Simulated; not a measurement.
# Be3Tl6, RPBE: a self-consistent calculation at fixed positions

Program: an electronic-structure code (development build), plane waves with its own PAW datasets. The cell is a known structure type with other elements put in, at an estimated volume. It was generated, and needn't be a real material.

## Input

Lengths are in Å, energies in eV and positions fractional. Keys for the starting density, mixing and convergence are left out.

```yaml
crystal:
  lattice:
    - [6.263254, 0.0, 0.0]
    - [-3.131627, 5.424141, 0.0]
    - [0.0, 0.0, 6.927255]
  atoms:
    - { symbol: Be, position: [0.47, 0.0, 0.3333] }
    - { symbol: Be, position: [0.0, 0.47, 0.66663] }
    - { symbol: Be, position: [0.53, 0.53, 0.99997] }
    - { symbol: Tl, position: [0.419, 0.269, 0.213] }
    - { symbol: Tl, position: [0.731, 0.15, 0.54633] }
    - { symbol: Tl, position: [0.85, 0.581, 0.87967] }
    - { symbol: Tl, position: [0.269, 0.419, 0.787] }
    - { symbol: Tl, position: [0.15, 0.731, 0.45367] }
    - { symbol: Tl, position: [0.581, 0.85, 0.12033] }
kpoints:
  mp_grid: { grid: [4, 4, 3], shift: [0.0, 0.0, 0.5] }
magnetization:
  spin_polarized: false
scf:
  occupations: { method: fermi_dirac }
  lower_state_search: "off"
hamiltonian:
  pseudopotentials: { kind: paw }
  xc: rpbe
basis:
  ecutwfc: 420
```

## Result

- Free energy: -69022.1658 eV per cell, -7669.1295 eV per atom (its zero depends on the PAW datasets)
- Energy extrapolated to zero smearing: -69022.1116 eV per cell
- Valence electrons: 84
- k-points at the start of the run: 10
- Spin: not polarised

Electrons near each atom are the smooth valence density's integral over a sphere (radii in Å: Be 1.31, Tl 1.40). The spheres may overlap, only waves up to 11 Å⁻¹ are summed, and the values aren't ionic charges.

| Atom | Electrons |
|---|---|
| Be 1 | 3.65 |
| Be 2 | 3.65 |
| Be 3 | 3.65 |
| Tl 4 | 11.58 |
| Tl 5 | 11.58 |
| Tl 6 | 11.58 |
| Tl 7 | 11.58 |
| Tl 8 | 11.58 |
| Tl 9 | 11.58 |

Long-wave Fourier components of the smooth valence density, as its integral over the cell times exp(-iG·r), in electrons:

| h k l | d, Å | Re | Im |
|---|---|---|---|
| 0 1 0 | 5.424 | -9.94 | 0.00 |
| 1 0 0 | 5.424 | -9.94 | 0.00 |
| 1 -1 0 | 5.424 | -9.94 | 0.00 |
| 0 1 1 | 4.271 | -6.95 | -12.0 |
| 0 1 -1 | 4.271 | -11.9 | 20.7 |
| 1 0 1 | 4.271 | -11.9 | 20.7 |
| 1 0 -1 | 4.271 | -6.95 | -12.0 |
| 1 -1 1 | 4.271 | 13.9 | 0.00 |
| 1 -1 -1 | 4.271 | 23.9 | 0.00 |
| 1 1 0 | 3.132 | -8.86 | 16.4 |
| 1 -2 0 | 3.132 | -8.86 | 16.4 |
| 2 -1 0 | 3.132 | -8.86 | -16.4 |
| 0 1 2 | 2.919 | 1.60 | -2.77 |
| 0 1 -2 | 2.919 | 13.8 | 23.9 |

This state isn't known to be the ground state.
